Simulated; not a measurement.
# IYbBi2O4, r2SCAN: a self-consistent calculation at fixed positions

Program: an electronic-structure code (development build), plane waves with its own PAW datasets. The cell is disordered. It was generated, and needn't be a real material.

## Input

Lengths are in Å, energies in eV and positions fractional. Keys for the starting density, mixing and convergence are left out.

```yaml
crystal:
  lattice:
    - [5.843593, 0.527976, -1.01852]
    - [0.068979, 6.632038, 0.607224]
    - [0.014615, 0.99723, 4.164336]
  atoms:
    - { symbol: I, position: [0.311575, 0.647133, 0.360117] }
    - { symbol: Yb, position: [0.977547, 0.125879, 0.158417] }
    - { symbol: Bi, position: [0.458378, 0.030615, 0.905426] }
    - { symbol: Bi, position: [0.825758, 0.639622, 0.504299] }
    - { symbol: O, position: [0.570486, 0.182234, 0.364117] }
    - { symbol: O, position: [0.137411, 0.333704, 0.587208] }
    - { symbol: O, position: [0.060389, 0.841421, 0.814023] }
    - { symbol: O, position: [0.567294, 0.472153, 0.063418] }
kpoints:
  mp_grid: { grid: [3, 3, 5], shift: [0.0, 0.5, 0.5] }
magnetization:
  spin_polarized: false
scf:
  occupations: { method: cold, width: 0.0138 }
  lower_state_search: standard
hamiltonian:
  pseudopotentials: { kind: paw }
  xc: r2scan
basis:
  ecutwfc: 500
```

## Result

- Free energy: -48422.1291 eV per cell, -6052.7661 eV per atom (its zero depends on the PAW datasets)
- Energy extrapolated to zero smearing: -48422.1290 eV per cell
- Valence electrons: 95
- k-points at the start of the run: 23
- Spin: not polarised

Electrons near each atom are the smooth valence density's integral over a sphere (radii in Å: I 1.40, Yb 1.40, Bi 1.40, O 0.95). The spheres may overlap, only waves up to 11 Å⁻¹ are summed, and the values aren't ionic charges.

| Atom | Electrons |
|---|---|
| I 1 | 15.01 |
| Yb 2 | 21.85 |
| Bi 3 | 12.64 |
| Bi 4 | 12.61 |
| O 5 | 5.43 |
| O 6 | 5.52 |
| O 7 | 5.49 |
| O 8 | 5.35 |

Long-wave Fourier components of the smooth valence density, as its integral over the cell times exp(-iG·r), in electrons:

| h k l | d, Å | Re | Im |
|---|---|---|---|
| 0 1 0 | 6.249 | 7.50 | -2.46 |
| 1 0 0 | 5.839 | 7.98 | -4.38 |
| 1 1 0 | 4.592 | 11.4 | -5.50 |
| 0 1 1 | 4.036 | 15.6 | -13.7 |
| 1 -1 0 | 4.002 | 2.97 | 5.73 |
| 0 0 1 | 3.991 | -0.36 | -17.7 |
| 1 0 -1 | 3.609 | -2.45 | 6.36 |
| 1 -1 -1 | 3.474 | -16.1 | 6.20 |
| 1 1 1 | 3.185 | 6.28 | -32.9 |
| 0 2 0 | 3.124 | 0.17 | -31.4 |
| 1 0 1 | 3.050 | 0.59 | -3.73 |
| 0 2 1 | 2.999 | -10.9 | 8.53 |
| 0 1 -1 | 2.943 | 26.4 | -12.1 |
| 1 2 0 | 2.927 | -6.23 | -2.91 |

This state isn't known to be the ground state.
